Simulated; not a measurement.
# Sc2Cd6Co4Ta2Ga2, r2SCAN: a self-consistent calculation at fixed positions

Program: an electronic-structure code (development build), plane waves with its own PAW datasets. The cell is a stack of two films. It was generated, and needn't be a real material.

## Input

Lengths are in Å, energies in eV and positions fractional. Keys for the starting density, mixing and convergence are left out.

```yaml
crystal:
  lattice:
    - [6.459464, -0.000517, 0.015227]
    - [-0.000382, 4.356469, -0.0737]
    - [0.027291, -0.179008, 11.213892]
  atoms:
    - { symbol: Sc, position: [0.667436, 0.646564, 0.457497] }
    - { symbol: Sc, position: [0.671538, 0.13163, 0.098138] }
    - { symbol: Cd, position: [0.915255, 0.620157, 0.180927] }
    - { symbol: Cd, position: [0.929134, 0.128377, 0.376001] }
    - { symbol: Cd, position: [0.153831, 0.665638, 0.460037] }
    - { symbol: Cd, position: [0.399863, 0.159362, 0.380476] }
    - { symbol: Cd, position: [0.429777, 0.629118, 0.184171] }
    - { symbol: Cd, position: [0.177921, 0.16447, 0.086467] }
    - { symbol: Co, position: [0.589733, 0.955034, 0.70206] }
    - { symbol: Co, position: [0.084642, 0.480242, 0.846913] }
    - { symbol: Co, position: [0.075262, 0.942439, 0.682719] }
    - { symbol: Co, position: [0.567346, 0.486949, 0.869039] }
    - { symbol: Ta, position: [0.829445, 0.454016, 0.688313] }
    - { symbol: Ta, position: [0.310703, 0.969243, 0.862533] }
    - { symbol: Ga, position: [0.345661, 0.466181, 0.687922] }
    - { symbol: Ga, position: [0.808453, 0.979736, 0.859755] }
kpoints:
  mp_grid: { grid: [3, 4, 2], shift: [0.5, 0.0, 0.0] }
magnetization:
  spin_polarized: false
scf:
  occupations: { method: fermi_dirac }
  lower_state_search: "off"
hamiltonian:
  pseudopotentials: { kind: paw }
  xc: r2scan
basis:
  ecutwfc: 500
```

## Result

- Free energy: -101881.7964 eV per cell, -6367.6123 eV per atom (its zero depends on the PAW datasets)
- Energy extrapolated to zero smearing: -101881.5714 eV per cell
- Valence electrons: 262
- k-points at the start of the run: 14
- Spin: not polarised

Electrons near each atom are the smooth valence density's integral over a sphere (radii in Å: Sc 1.40, Cd 1.40, Co 1.39, Ta 1.40, Ga 1.40). The spheres may overlap, only waves up to 11 Å⁻¹ are summed, and the values aren't ionic charges.

| Atom | Electrons |
|---|---|
| Sc 1 | 9.43 |
| Sc 2 | 9.43 |
| Cd 3 | 18.83 |
| Cd 4 | 18.86 |
| Cd 5 | 18.85 |
| Cd 6 | 18.82 |
| Cd 7 | 18.82 |
| Cd 8 | 18.85 |
| Co 9 | 16.80 |
| Co 10 | 16.73 |
| Co 11 | 16.61 |
| Co 12 | 16.60 |
| Ta 13 | 11.12 |
| Ta 14 | 11.13 |
| Ga 15 | 12.10 |
| Ga 16 | 12.20 |

Long-wave Fourier components of the smooth valence density, as its integral over the cell times exp(-iG·r), in electrons:

| h k l | d, Å | Re | Im |
|---|---|---|---|
| 0 0 1 | 11.209 | -0.11 | 13.2 |
| 1 0 0 | 6.459 | 8.63 | -15.6 |
| 1 0 1 | 5.608 | -12.2 | -0.68 |
| 0 0 2 | 5.605 | -36.4 | 13.6 |
| 1 0 -1 | 5.585 | -0.31 | 7.20 |
| 0 1 0 | 4.355 | -3.35 | 2.55 |
| 1 0 2 | 4.243 | 4.66 | -12.3 |
| 1 0 -2 | 4.223 | 7.46 | -10.1 |
| 0 1 -1 | 4.105 | -1.78 | -13.4 |
| 0 1 1 | 4.015 | -14.3 | -6.29 |
| 0 0 3 | 3.736 | -27.4 | -50.8 |
| 1 -1 0 | 3.611 | 9.66 | 2.84 |
| 1 1 0 | 3.611 | 0.83 | 5.93 |
| 0 1 -2 | 3.495 | -11.4 | -12.3 |

This state isn't known to be the ground state.
